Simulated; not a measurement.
# Zn2C8, a composed functional: a self-consistent calculation at fixed positions

Program: an electronic-structure code (development build), plane waves with its own PAW datasets. The cell is a known structure type with other elements put in, then strained and with its atoms displaced. It was generated, and needn't be a real material.

## Input

Lengths are in Å, energies in eV and positions fractional. Keys for the starting density, mixing and convergence are left out.

```yaml
crystal:
  lattice:
    - [4.661711, -0.023372, -0.12798]
    - [-2.351096, 3.96086, 0.087501]
    - [-2.475361, 1.3573, 4.907435]
  atoms:
    - { symbol: Zn, position: [0.98549, 0.984978, 0.99815] }
    - { symbol: Zn, position: [0.514469, 0.50403, 0.499035] }
    - { symbol: C, position: [0.242712, 0.755609, 0.748804] }
    - { symbol: C, position: [0.753315, 0.251574, 0.246741] }
    - { symbol: C, position: [0.538643, 0.751707, 0.74947] }
    - { symbol: C, position: [0.258801, 0.014704, 0.754393] }
    - { symbol: C, position: [0.978242, 0.465004, 0.753846] }
    - { symbol: C, position: [0.470831, 0.246289, 0.247665] }
    - { symbol: C, position: [0.770364, 0.972747, 0.261783] }
    - { symbol: C, position: [0.020744, 0.515826, 0.244801] }
kpoints:
  mp_grid: { grid: [5, 5, 4], shift: [0.5, 0.0, 0.0] }
magnetization:
  spin_polarized: false
scf:
  occupations: { method: fermi_dirac }
  lower_state_search: "off"
hamiltonian:
  pseudopotentials: { kind: paw }
  xc: { exchange: rpw86, correlation: pbe }
basis:
  ecutwfc: 420
```

## Result

- Free energy: -8709.0656 eV per cell, -870.9066 eV per atom (its zero depends on the PAW datasets)
- Energy extrapolated to zero smearing: -8709.0018 eV per cell
- Valence electrons: 56
- k-points at the start of the run: 51
- Spin: not polarised

Electrons near each atom are the smooth valence density's integral over a sphere (radii in Å: Zn 1.40, C 1.06). The spheres may overlap, only waves up to 11 Å⁻¹ are summed, and the values aren't ionic charges.

| Atom | Electrons |
|---|---|
| Zn 1 | 12.20 |
| Zn 2 | 12.09 |
| C 3 | 5.69 |
| C 4 | 5.70 |
| C 5 | 3.95 |
| C 6 | 4.41 |
| C 7 | 4.21 |
| C 8 | 4.07 |
| C 9 | 4.13 |
| C 10 | 4.34 |

Long-wave Fourier components of the smooth valence density, as its integral over the cell times exp(-iG·r), in electrons:

| h k l | d, Å | Re | Im |
|---|---|---|---|
| 0 0 1 | 4.830 | 0.11 | 0.07 |
| 1 -1 -1 | 3.936 | -0.36 | 0.73 |
| 1 0 0 | 3.810 | 0.50 | 1.84 |
| 0 1 0 | 3.799 | 0.16 | 0.99 |
| 1 0 -1 | 3.562 | 9.49 | 0.02 |
| 0 1 1 | 3.484 | 8.83 | 0.81 |
| 1 -1 0 | 3.442 | 9.45 | -0.71 |
| 1 -1 -2 | 2.769 | 23.2 | -0.98 |
| 0 1 -1 | 2.654 | 22.3 | 0.07 |
| 1 0 1 | 2.629 | 22.2 | -0.32 |
| 0 0 2 | 2.415 | 0.39 | 0.44 |
| 1 0 -2 | 2.394 | -0.20 | 1.17 |
| 0 1 2 | 2.349 | -0.24 | 1.42 |
| 2 -1 -1 | 2.328 | 13.7 | -0.05 |

This state isn't known to be the ground state.
